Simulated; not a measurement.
# Hg2Pd2, a composed functional: a self-consistent calculation at fixed positions

Program: an electronic-structure code (development build), plane waves with its own PAW datasets. The cell matches entry 1537801 of the Crystallography Open Database, at 1.022 times its volume per atom.

## Input

Lengths are in Å, energies in eV and positions fractional. Keys for the starting density, mixing and convergence are left out.

```yaml
crystal:
  lattice:
    - [4.31576893, 0.0, 0.0]
    - [0.0, 4.31576893, 0.0]
    - [0.0, 0.0, 3.71851083]
  atoms:
    - { symbol: Hg, position: [0.0, 0.0, 0.0] }
    - { symbol: Pd, position: [0.0, 0.5, 0.5] }
    - { symbol: Pd, position: [0.5, 0.0, 0.5] }
    - { symbol: Hg, position: [0.5, 0.5, 0.0] }
kpoints:
  mp_grid: { grid: [4, 4, 5], shift: [0.0, 0.0, 0.5] }
magnetization:
  spin_polarized: false
scf:
  occupations: { method: fermi_dirac }
  lower_state_search: "off"
hamiltonian:
  pseudopotentials: { kind: paw }
  xc:
    exchange: { pbe: { weight: 1.0, kappa: 0.928, mu: 0.1513 } }
    correlation: pbesol
basis:
  ecutwfc: 420
```

## Result

- Free energy: -41296.3940 eV per cell, -10324.0985 eV per atom (its zero depends on the PAW datasets)
- Energy extrapolated to zero smearing: -41296.3694 eV per cell
- Valence electrons: 76
- k-points at the start of the run: 18
- Spin: not polarised

Electrons near each atom are the smooth valence density's integral over a sphere (radii in Å: Hg 1.40, Pd 1.40). The spheres may overlap, only waves up to 11 Å⁻¹ are summed, and the values aren't ionic charges.

| Atom | Electrons |
|---|---|
| Hg 1 | 18.70 |
| Pd 2 | 17.25 |
| Pd 3 | 17.25 |
| Hg 4 | 18.70 |

Long-wave Fourier components of the smooth valence density, as its integral over the cell times exp(-iG·r), in electrons:

| h k l | d, Å | Re | Im |
|---|---|---|---|
| 0 0 1 | 3.719 | 2.10 | 0.00 |
| 1 1 0 | 3.052 | 1.69 | 0.00 |
| 1 -1 0 | 3.052 | 1.69 | 0.00 |
| 1 1 1 | 2.359 | 37.9 | 0.00 |
| 1 1 -1 | 2.359 | 37.9 | 0.00 |
| 1 -1 1 | 2.359 | 37.9 | 0.00 |
| 1 -1 -1 | 2.359 | 37.9 | 0.00 |
| 0 2 0 | 2.158 | 33.9 | 0.00 |
| 2 0 0 | 2.158 | 33.9 | 0.00 |
| 0 2 1 | 1.866 | 0.52 | 0.00 |
| 0 2 -1 | 1.866 | 0.52 | 0.00 |
| 2 0 1 | 1.866 | 0.52 | 0.00 |
| 2 0 -1 | 1.866 | 0.52 | 0.00 |
| 0 0 2 | 1.859 | 26.9 | 0.00 |

This state isn't known to be the ground state.
